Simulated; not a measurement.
# NS2Cl6Sb, r2SCAN: a self-consistent calculation at fixed positions

Program: an electronic-structure code (development build), plane waves with its own PAW datasets. The cell is strained, with displaced atoms. It was generated, and needn't be a real material.

## Input

Lengths are in Å, energies in eV and positions fractional. Keys for the starting density, mixing and convergence are left out.

```yaml
crystal:
  lattice:
    - [-0.026415, 0.020099, 6.949962]
    - [4.614001, -3.969606, 3.446272]
    - [4.792049, 4.14639, -3.481015]
  atoms:
    - { symbol: "N", position: [0.999021, 0.500282, 0.501104] }
    - { symbol: S, position: [0.183485, 0.315508, 0.683377] }
    - { symbol: S, position: [0.818733, 0.679201, 0.314436] }
    - { symbol: Cl, position: [0.291123, 0.705084, 0.296501] }
    - { symbol: Cl, position: [0.700904, 0.301819, 0.708246] }
    - { symbol: Sb, position: [0.998793, 0.000483, 0.998728] }
    - { symbol: Cl, position: [0.239291, 0.177688, 0.172893] }
    - { symbol: Cl, position: [0.241854, 0.817542, 0.823315] }
    - { symbol: Cl, position: [0.759851, 0.180483, 0.176392] }
    - { symbol: Cl, position: [0.752099, 0.828478, 0.817322] }
kpoints:
  mp_grid: { grid: [4, 3, 3], shift: [0.0, 0.0, 0.5] }
magnetization:
  spin_polarized: false
scf:
  occupations: { method: fermi_dirac }
  lower_state_search: "off"
hamiltonian:
  pseudopotentials: { kind: paw }
  xc: r2scan
basis:
  ecutwfc: 500
```

## Result

- Free energy: -15201.3278 eV per cell, -1520.1328 eV per atom (its zero depends on the PAW datasets)
- Energy extrapolated to zero smearing: -15201.3277 eV per cell
- Valence electrons: 74
- k-points at the start of the run: 19
- Spin: not polarised

Electrons near each atom are the smooth valence density's integral over a sphere (radii in Å: N 1.02, S 1.32, Cl 1.28, Sb 1.40). The spheres may overlap, only waves up to 11 Å⁻¹ are summed, and the values aren't ionic charges.

| Atom | Electrons |
|---|---|
| N 1 | 5.43 |
| S 2 | 5.83 |
| S 3 | 5.84 |
| Cl 4 | 6.21 |
| Cl 5 | 6.21 |
| Sb 6 | 13.21 |
| Cl 7 | 6.24 |
| Cl 8 | 6.22 |
| Cl 9 | 6.23 |
| Cl 10 | 6.23 |

Long-wave Fourier components of the smooth valence density, as its integral over the cell times exp(-iG·r), in electrons:

| h k l | d, Å | Re | Im |
|---|---|---|---|
| 0 0 1 | 6.267 | 11.7 | 0.32 |
| 0 1 0 | 6.039 | 11.0 | -0.10 |
| 1 0 -1 | 5.609 | 10.9 | 0.54 |
| 1 1 0 | 5.568 | 11.1 | -0.08 |
| 1 0 0 | 5.299 | 17.9 | 0.03 |
| 1 1 -1 | 5.268 | 18.2 | -0.06 |
| 0 1 1 | 4.700 | 21.1 | -0.30 |
| 0 1 -1 | 4.066 | 20.6 | -0.51 |
| 1 0 -2 | 3.561 | 12.9 | -0.35 |
| 1 1 1 | 3.549 | 13.0 | -0.09 |
| 1 -1 -1 | 3.484 | 12.9 | 0.04 |
| 2 1 -1 | 3.475 | 10.8 | 0.45 |
| 1 2 0 | 3.456 | 12.1 | 0.26 |
| 1 0 1 | 3.326 | 3.05 | -0.35 |

This state isn't known to be the ground state.
